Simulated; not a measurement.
# CaMgC2O6, a composed functional: a self-consistent calculation at fixed positions

Program: an electronic-structure code (development build), plane waves with its own PAW datasets. The cell is disordered. It was generated, and needn't be a real material.

## Input

Lengths are in Å, energies in eV and positions fractional. Keys for the starting density, mixing and convergence are left out.

```yaml
crystal:
  lattice:
    - [5.03952, 0.873582, -0.046131]
    - [-0.280417, 4.62688, -0.418589]
    - [-0.083193, 0.478975, 4.822517]
  atoms:
    - { symbol: Ca, position: [0.913228, 0.336581, 0.514557] }
    - { symbol: Mg, position: [0.398509, 0.493437, 0.188646] }
    - { symbol: C, position: [0.87468, 0.856162, 0.185452] }
    - { symbol: C, position: [0.496952, 0.981694, 0.231845] }
    - { symbol: O, position: [0.327305, 0.681383, 0.75007] }
    - { symbol: O, position: [0.971308, 0.505082, 0.00762] }
    - { symbol: O, position: [0.140652, 0.063614, 0.005534] }
    - { symbol: O, position: [0.674658, 0.865215, 0.574792] }
    - { symbol: O, position: [0.135961, 0.818797, 0.460586] }
    - { symbol: O, position: [0.76021, 0.207073, 0.004427] }
kpoints:
  mp_grid: { grid: [4, 4, 4], shift: [0.5, 0.0, 0.0] }
magnetization:
  spin_polarized: false
scf:
  occupations: { method: fermi_dirac }
  lower_state_search: "off"
hamiltonian:
  pseudopotentials: { kind: paw }
  xc: { exchange: r2scan, correlation: pbe }
basis:
  ecutwfc: 500
```

## Result

- Free energy: -7639.4393 eV per cell, -763.9439 eV per atom (its zero depends on the PAW datasets)
- Energy extrapolated to zero smearing: -7639.3373 eV per cell
- Valence electrons: 64
- k-points at the start of the run: 32
- Spin: not polarised

Electrons near each atom are the smooth valence density's integral over a sphere (radii in Å: Ca 1.40, Mg 1.40, C 1.06, O 0.95). The spheres may overlap, only waves up to 11 Å⁻¹ are summed, and the values aren't ionic charges.

| Atom | Electrons |
|---|---|
| Ca 1 | 8.32 |
| Mg 2 | 8.85 |
| C 3 | 3.22 |
| C 4 | 3.21 |
| O 5 | 5.34 |
| O 6 | 5.45 |
| O 7 | 5.36 |
| O 8 | 5.38 |
| O 9 | 5.46 |
| O 10 | 5.45 |

Long-wave Fourier components of the smooth valence density, as the integral over the cell of the density times exp(-iG·r), in electrons:

| h k l | d, Å | Re | Im |
|---|---|---|---|
| 1 0 0 | 5.083 | 6.42 | -0.78 |
| 0 0 1 | 4.846 | 3.30 | -6.92 |
| 0 1 0 | 4.625 | -2.49 | 2.77 |
| 1 1 0 | 3.628 | 8.97 | -1.53 |
| 1 0 -1 | 3.526 | 1.11 | -5.42 |
| 1 0 1 | 3.490 | -1.88 | -0.07 |
| 0 1 1 | 3.364 | -5.53 | -5.79 |
| 0 1 -1 | 3.328 | 0.12 | -9.41 |
| 1 -1 0 | 3.246 | -7.14 | 8.84 |
| 1 1 1 | 2.906 | 8.45 | 0.51 |
| 1 1 -1 | 2.902 | -3.33 | 3.11 |
| 1 -1 -1 | 2.715 | 5.76 | 4.26 |
| 1 -1 1 | 2.679 | 0.51 | -8.55 |
| 2 0 0 | 2.541 | 0.00 | 6.57 |

This state isn't known to be the ground state.
